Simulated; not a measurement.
# Ge3Zn3Li3Fe2O4Ag2, PBE: a self-consistent calculation at fixed positions

Program: an electronic-structure code (development build), plane waves with its own PAW datasets. The cell is a stack of two films. It was generated, and needn't be a real material.

## Input

Lengths are in Å, energies in eV and positions fractional. Keys for the starting density, mixing and convergence are left out.

```yaml
crystal:
  lattice:
    - [11.295482, -0.160813, -0.032539]
    - [-0.391129, -3.6164, -0.011133]
    - [-0.02012, 0.0241, 6.863584]
  atoms:
    - { symbol: Ge, position: [0.408571, 0.488131, 0.221556] }
    - { symbol: Zn, position: [0.654102, 0.629403, 0.369509] }
    - { symbol: Zn, position: [0.142199, 0.407281, 0.063292] }
    - { symbol: Li, position: [0.924878, 0.755573, 0.110921] }
    - { symbol: Zn, position: [0.450767, 0.025122, 0.043154] }
    - { symbol: Li, position: [0.506599, 0.089528, 0.480537] }
    - { symbol: Li, position: [0.227567, 0.895964, 0.298309] }
    - { symbol: Ge, position: [0.768123, 0.155543, 0.226452] }
    - { symbol: Ge, position: [0.009525, 0.308589, 0.371663] }
    - { symbol: Fe, position: [0.835374, 0.382493, 0.661409] }
    - { symbol: Fe, position: [0.335315, 0.399876, 0.644034] }
    - { symbol: O, position: [0.903769, 0.893476, 0.7427] }
    - { symbol: O, position: [0.40897, 0.415622, 0.884012] }
    - { symbol: O, position: [0.239538, 0.917548, 0.756965] }
    - { symbol: O, position: [0.744748, 0.407902, 0.879179] }
    - { symbol: Ag, position: [0.066386, 0.91501, 0.754379] }
    - { symbol: Ag, position: [0.579927, 0.419246, 0.88213] }
kpoints:
  mp_grid: { grid: [2, 5, 3], shift: [0.5, 0.0, 0.5] }
magnetization:
  spin_polarized: false
scf:
  occupations: { method: fermi_dirac }
  lower_state_search: "off"
hamiltonian:
  pseudopotentials: { kind: paw }
  xc: pbe
basis:
  ecutwfc: 420
```

## Result

- Free energy: -49855.1522 eV per cell, -2932.6560 eV per atom (its zero depends on the PAW datasets)
- Energy extrapolated to zero smearing: -49854.8899 eV per cell
- Valence electrons: 181
- k-points at the start of the run: 15
- Spin: not polarised

Electrons near each atom are the smooth valence density's integral over a sphere (radii in Å: Ge 1.40, Zn 1.40, Li 1.40, Fe 1.40, O 0.95, Ag 1.40). The spheres may overlap, only waves up to 11 Å⁻¹ are summed, and the values aren't ionic charges.

| Atom | Electrons |
|---|---|
| Ge 1 | 13.12 |
| Zn 2 | 11.25 |
| Zn 3 | 11.03 |
| Li 4 | 2.67 |
| Zn 5 | 12.06 |
| Li 6 | 2.76 |
| Li 7 | 2.65 |
| Ge 8 | 12.78 |
| Ge 9 | 12.67 |
| Fe 10 | 15.73 |
| Fe 11 | 15.52 |
| O 12 | 5.65 |
| O 13 | 5.74 |
| O 14 | 5.51 |
| O 15 | 5.65 |
| Ag 16 | 18.55 |
| Ag 17 | 18.67 |

Long-wave Fourier components of the smooth valence density, as its integral over the cell times exp(-iG·r), in electrons:

| h k l | d, Å | Re | Im |
|---|---|---|---|
| 1 0 0 | 11.247 | -5.80 | 2.44 |
| 0 0 1 | 6.863 | 11.8 | 18.0 |
| 1 0 -1 | 5.876 | -26.2 | -16.6 |
| 1 0 1 | 5.842 | -12.3 | 4.83 |
| 2 0 0 | 5.624 | 9.01 | 7.44 |
| 2 0 -1 | 4.364 | 12.8 | -12.7 |
| 2 0 1 | 4.336 | 7.39 | -12.3 |
| 3 0 0 | 3.749 | 3.83 | -27.6 |
| 0 1 0 | 3.622 | -29.7 | -32.2 |
| 1 -1 0 | 3.545 | 16.5 | -9.64 |
| 0 0 2 | 3.432 | -35.6 | 2.52 |
| 1 1 0 | 3.357 | 29.9 | -1.37 |
| 3 0 -1 | 3.299 | -4.94 | -5.60 |
| 1 0 -2 | 3.288 | 1.10 | 4.45 |

This state isn't known to be the ground state.
